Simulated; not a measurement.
# S2O8H4, PBE: a self-consistent calculation at fixed positions

Program: an electronic-structure code (development build), plane waves with its own PAW datasets. The cell is strained, with displaced atoms. It was generated, and needn't be a real material.

## Input

Lengths are in Å, energies in eV and positions fractional. Keys for the starting density, mixing and convergence are left out.

```yaml
crystal:
  lattice:
    - [-0.071017, 4.764161, 0.105998]
    - [4.068865, -2.443941, 0.012607]
    - [-1.117323, 2.21674, -7.766933]
  atoms:
    - { symbol: S, position: [0.046495, 0.728916, 0.754884] }
    - { symbol: S, position: [0.911968, 0.229724, 0.245465] }
    - { symbol: O, position: [0.773638, 0.510459, 0.817101] }
    - { symbol: O, position: [0.087132, 0.995703, 0.686553] }
    - { symbol: O, position: [0.263672, 0.510618, 0.172831] }
    - { symbol: O, position: [0.887921, 0.991531, 0.325474] }
    - { symbol: O, position: [0.273181, 0.902772, 0.887799] }
    - { symbol: O, position: [0.264763, 0.571522, 0.605626] }
    - { symbol: O, position: [0.715338, 0.065839, 0.095804] }
    - { symbol: O, position: [0.773213, 0.416019, 0.395567] }
    - { symbol: H, position: [0.473625, 0.101342, 0.870176] }
    - { symbol: H, position: [0.242809, 0.39106, 0.627488] }
    - { symbol: H, position: [0.519467, 0.860502, 0.124753] }
    - { symbol: H, position: [0.782069, 0.646897, 0.363796] }
kpoints:
  mp_grid: { grid: [5, 5, 3], shift: [0.5, 0.0, 0.5] }
magnetization:
  spin_polarized: false
scf:
  occupations: { method: fermi_dirac }
  lower_state_search: "off"
hamiltonian:
  pseudopotentials: { kind: paw }
  xc: pbe
basis:
  ecutwfc: 420
```

## Result

- Free energy: -6398.9340 eV per cell, -457.0667 eV per atom (its zero depends on the PAW datasets)
- Energy extrapolated to zero smearing: -6398.9340 eV per cell
- Valence electrons: 64
- k-points at the start of the run: 38
- Spin: not polarised

Electrons near each atom are the smooth valence density's integral over a sphere (radii in Å: S 1.32, O 0.95, H 0.66). The spheres may overlap, only waves up to 11 Å⁻¹ are summed, and the values aren't ionic charges.

| Atom | Electrons |
|---|---|
| S 1 | 11.08 |
| S 2 | 9.74 |
| O 3 | 6.31 |
| O 4 | 6.01 |
| O 5 | 5.79 |
| O 6 | 6.05 |
| O 7 | 6.17 |
| O 8 | 6.02 |
| O 9 | 6.08 |
| O 10 | 5.91 |
| H 11 | 1.12 |
| H 12 | 1.35 |
| H 13 | 1.07 |
| H 14 | 0.66 |

Long-wave Fourier components of the smooth valence density, as its integral over the cell times exp(-iG·r), in electrons:

| h k l | d, Å | Re | Im |
|---|---|---|---|
| 0 0 1 | 7.795 | 0.48 | 0.86 |
| 1 -1 1 | 4.054 | 14.0 | -0.07 |
| 1 0 0 | 4.009 | 11.9 | 0.99 |
| 0 1 0 | 3.984 | -0.14 | 1.88 |
| 1 -1 0 | 3.974 | -6.07 | 1.70 |
| 0 0 2 | 3.898 | -14.1 | 0.27 |
| 0 1 -1 | 3.793 | 17.2 | 1.73 |
| 1 0 1 | 3.788 | 6.17 | 0.84 |
| 1 0 -1 | 3.377 | -16.4 | -1.69 |
| 0 1 1 | 3.345 | -3.72 | 0.24 |
| 1 -1 2 | 3.310 | 14.6 | -0.46 |
| 1 -1 -1 | 3.183 | -22.3 | -0.23 |
| 0 1 -2 | 3.029 | 0.42 | -1.94 |
| 1 0 2 | 3.015 | -21.2 | 2.02 |

This state isn't known to be the ground state.
